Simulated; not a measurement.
# Cs2Ga4F8, r2SCAN: a self-consistent calculation at fixed positions

Program: an electronic-structure code (development build), plane waves with its own PAW datasets. The cell is a known structure type with other elements put in, then strained and with its atoms displaced. It was generated, and needn't be a real material.

## Input

Lengths are in Å, energies in eV and positions fractional. Keys for the starting density, mixing and convergence are left out.

```yaml
crystal:
  lattice:
    - [-9.413742, -0.057967, -0.035627]
    - [0.021688, 0.042923, 5.723985]
    - [0.042697, 5.303848, 2.900739]
  atoms:
    - { symbol: Cs, position: [0.754676, 0.940205, 0.041313] }
    - { symbol: Cs, position: [0.250358, 0.048406, 0.90807] }
    - { symbol: Ga, position: [0.923324, 0.28457, 0.311384] }
    - { symbol: Ga, position: [0.062016, 0.612024, 0.666302] }
    - { symbol: Ga, position: [0.562902, 0.288305, 0.31846] }
    - { symbol: Ga, position: [0.434083, 0.661957, 0.693722] }
    - { symbol: F, position: [0.960932, 0.618028, 0.36082] }
    - { symbol: F, position: [0.057201, 0.00143, 0.648704] }
    - { symbol: F, position: [0.560409, 0.611492, 0.355462] }
    - { symbol: F, position: [0.442556, 0.013842, 0.645992] }
    - { symbol: F, position: [0.983294, 0.305226, 0.02474] }
    - { symbol: F, position: [0.495925, 0.354649, 0.940843] }
    - { symbol: F, position: [0.776757, 0.067249, 0.398197] }
    - { symbol: F, position: [0.232939, 0.505519, 0.663111] }
kpoints:
  mp_grid: { grid: [2, 4, 4], shift: [0.5, 0.5, 0.5] }
magnetization:
  spin_polarized: false
scf:
  occupations: { method: fermi_dirac, width: 0.0219 }
  lower_state_search: "off"
hamiltonian:
  pseudopotentials: { kind: paw }
  xc: r2scan
basis:
  ecutwfc: 500
```

## Result

- Free energy: -33012.7525 eV per cell, -2358.0537 eV per atom (its zero depends on the PAW datasets)
- Energy extrapolated to zero smearing: -33012.7501 eV per cell
- Valence electrons: 126
- k-points at the start of the run: 16
- Spin: not polarised

Electrons near each atom are the smooth valence density's integral over a sphere (radii in Å: Cs 1.40, Ga 1.40, F 0.96). The spheres may overlap, only waves up to 11 Å⁻¹ are summed, and the values aren't ionic charges.

| Atom | Electrons |
|---|---|
| Cs 1 | 6.75 |
| Cs 2 | 6.82 |
| Ga 3 | 12.83 |
| Ga 4 | 12.53 |
| Ga 5 | 11.90 |
| Ga 6 | 12.58 |
| F 7 | 6.71 |
| F 8 | 6.71 |
| F 9 | 6.71 |
| F 10 | 6.77 |
| F 11 | 6.78 |
| F 12 | 6.79 |
| F 13 | 6.80 |
| F 14 | 6.87 |

Long-wave Fourier components of the smooth valence density, as its integral over the cell times exp(-iG·r), in electrons:

| h k l | d, Å | Re | Im |
|---|---|---|---|
| 1 0 0 | 9.413 | 1.93 | 0.71 |
| 0 0 1 | 5.282 | -19.6 | 4.69 |
| 0 1 1 | 5.064 | -17.5 | -10.2 |
| 0 1 0 | 5.001 | -11.5 | -10.1 |
| 2 0 0 | 4.707 | 38.1 | 2.92 |
| 1 0 -1 | 4.630 | -38.3 | 3.25 |
| 1 0 1 | 4.582 | 34.3 | -4.02 |
| 1 -1 -1 | 4.483 | 14.9 | -3.38 |
| 1 1 1 | 4.436 | -10.1 | -10.4 |
| 1 -1 0 | 4.418 | -11.9 | 9.35 |
| 1 1 0 | 4.415 | 12.1 | 5.51 |
| 2 0 -1 | 3.535 | -12.1 | 3.20 |
| 2 0 1 | 3.493 | -8.99 | 1.28 |
| 2 -1 -1 | 3.469 | -20.0 | -6.50 |

This state isn't known to be the ground state.
